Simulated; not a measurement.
# Cr2H2V2Ba2, r2SCAN: a self-consistent calculation at fixed positions

Program: an electronic-structure code (development build), plane waves with its own PAW datasets. The cell is a known structure type with other elements put in, at an estimated volume. It was generated, and needn't be a real material.

## Input

Lengths are in Å, energies in eV and positions fractional. Keys for the starting density, mixing and convergence are left out.

```yaml
crystal:
  lattice:
    - [8.43880534, 0.0, 0.0]
    - [-2.10970134, 3.65411112, 0.0]
    - [0.0, 0.0, 4.98610743]
  atoms:
    - { symbol: Cr, position: [0.33335, 0.3333, 0.5877] }
    - { symbol: Cr, position: [0.83335, 0.3333, 0.5877] }
    - { symbol: H, position: [0.33335, 0.3333, 0.9092] }
    - { symbol: H, position: [0.83335, 0.3333, 0.9092] }
    - { symbol: V, position: [0.16665, 0.6667, 0.4594] }
    - { symbol: V, position: [0.66665, 0.6667, 0.4594] }
    - { symbol: Ba, position: [0.0, 0.0, 0.0] }
    - { symbol: Ba, position: [0.5, 0.0, 0.0] }
  symmetry: { detect: false, time_reversal: true }
kpoints:
  mp_grid: { grid: [3, 5, 4], shift: [0.0, 0.0, 0.0] }
magnetization:
  spin_polarized: true
scf:
  occupations: { method: cold, width: 0.0588 }
  lower_state_search: "off"
hamiltonian:
  pseudopotentials: { kind: paw }
  xc: r2scan
basis:
  ecutwfc: 500
```

## Result

- Free energy: -24555.5450 eV per cell, -3069.4431 eV per atom (its zero depends on the PAW datasets)
- Energy extrapolated to zero smearing: -24555.5467 eV per cell
- Valence electrons: 76
- k-points at the start of the run: 31
- Spin: collinear
- Total spin moment of the cell: about 0.1 μB

Electrons near each atom are the smooth valence density's integral over a sphere (radii in Å: Cr 1.40, H 0.66, V 1.40, Ba 1.40). The spheres may overlap, only waves up to 11 Å⁻¹ are summed, and the values aren't ionic charges. The spin moments are the program's own, from other spheres that don't overlap.

| Atom | Electrons | Spin moment, μB |
|---|---|---|
| Cr 1 | 13.49 | -2.12 |
| Cr 2 | 13.49 | -2.12 |
| H 3 | 0.76 | 0.02 |
| H 4 | 0.76 | 0.02 |
| V 5 | 12.12 | 2.55 |
| V 6 | 12.12 | 2.55 |
| Ba 7 | 7.47 | 0.03 |
| Ba 8 | 7.47 | 0.03 |

Long-wave Fourier components of the smooth valence density, as its integral over the cell times exp(-iG·r), in electrons:

| h k l | d, Å | Re | Im |
|---|---|---|---|
| 0 0 1 | 4.986 | -27.1 | 8.12 |
| 0 1 0 | 3.654 | -11.5 | -3.43 |
| 2 -1 0 | 3.654 | -11.5 | -3.43 |
| 2 0 0 | 3.654 | -11.5 | 3.43 |
| 0 1 1 | 2.947 | 34.5 | -4.64 |
| 0 1 -1 | 2.947 | 9.33 | 1.89 |
| 2 -1 1 | 2.947 | 34.5 | -4.65 |
| 2 -1 -1 | 2.947 | 9.34 | 1.90 |
| 2 0 1 | 2.947 | 9.31 | -1.90 |
| 2 0 -1 | 2.947 | 34.5 | 4.65 |
| 0 0 2 | 2.493 | 25.2 | -6.26 |
| 2 -2 0 | 2.110 | 29.9 | 0.00 |
| 2 1 0 | 2.110 | 29.9 | -0.01 |
| 4 -1 0 | 2.110 | 29.9 | -0.01 |

This state isn't known to be the ground state.
